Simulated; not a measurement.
# Pd6Ge2Sn2, a composed functional: a self-consistent calculation at fixed positions

Program: an electronic-structure code (development build), plane waves with its own PAW datasets. The cell is a known structure type with other elements put in, at an estimated volume. It was generated, and needn't be a real material.

## Input

Lengths are in Å, energies in eV and positions fractional. Keys for the starting density, mixing and convergence are left out.

```yaml
crystal:
  lattice:
    - [5.81469598, 0.0, 0.0]
    - [0.0, 5.81469598, 0.0]
    - [0.0, 0.0, 5.11327123]
  atoms:
    - { symbol: Pd, position: [0.0, 0.5, 0.5] }
    - { symbol: Pd, position: [0.0, 0.0, 0.5] }
    - { symbol: Pd, position: [0.5, 0.0, 0.5] }
    - { symbol: Pd, position: [0.5, 0.5, 0.5] }
    - { symbol: Pd, position: [0.25, 0.25, 0.82043] }
    - { symbol: Pd, position: [0.75, 0.75, 0.17957] }
    - { symbol: Ge, position: [0.25, 0.25, 0.2665] }
    - { symbol: Ge, position: [0.75, 0.75, 0.7335] }
    - { symbol: Sn, position: [0.25, 0.75, 0.0] }
    - { symbol: Sn, position: [0.75, 0.25, 0.0] }
kpoints:
  mp_grid: { grid: [3, 3, 4], shift: [0.0, 0.0, 0.0] }
magnetization:
  spin_polarized: false
scf:
  occupations: { method: fermi_dirac, width: 0.0786 }
  lower_state_search: "off"
hamiltonian:
  pseudopotentials: { kind: paw }
  xc: { exchange: r2scan, correlation: pbe }
basis:
  ecutwfc: 500
```

## Result

- Free energy: -62593.7177 eV per cell, -6259.3718 eV per atom (its zero depends on the PAW datasets)
- Energy extrapolated to zero smearing: -62593.6596 eV per cell
- Valence electrons: 164
- k-points at the start of the run: 9
- Spin: not polarised

Electrons near each atom are the smooth valence density's integral over a sphere (radii in Å: Pd 1.40, Ge 1.40, Sn 1.40). The spheres may overlap, only waves up to 11 Å⁻¹ are summed, and the values aren't ionic charges.

| Atom | Electrons |
|---|---|
| Pd 1 | 17.52 |
| Pd 2 | 17.52 |
| Pd 3 | 17.52 |
| Pd 4 | 17.52 |
| Pd 5 | 17.53 |
| Pd 6 | 17.53 |
| Ge 7 | 13.63 |
| Ge 8 | 13.63 |
| Sn 9 | 12.04 |
| Sn 10 | 12.04 |

Long-wave Fourier components of the smooth valence density, as its integral over the cell times exp(-iG·r), in electrons:

| h k l | d, Å | Re | Im |
|---|---|---|---|
| 0 0 1 | 5.113 | -28.4 | 0.00 |
| 1 1 0 | 4.112 | -30.4 | 0.00 |
| 1 -1 0 | 4.112 | 30.4 | 0.00 |
| 0 1 1 | 3.840 | 3.07 | 0.00 |
| 0 1 -1 | 3.840 | -3.07 | 0.00 |
| 1 0 1 | 3.840 | 3.07 | 0.00 |
| 1 0 -1 | 3.840 | -3.07 | 0.00 |
| 1 1 1 | 3.204 | 8.50 | 0.00 |
| 1 1 -1 | 3.204 | 8.50 | 0.00 |
| 1 -1 1 | 3.204 | -8.50 | 0.00 |
| 1 -1 -1 | 3.204 | -8.50 | 0.00 |
| 0 2 0 | 2.907 | -11.9 | 0.00 |
| 2 0 0 | 2.907 | -11.9 | 0.00 |
| 0 0 2 | 2.557 | 24.7 | 0.00 |

This state isn't known to be the ground state.
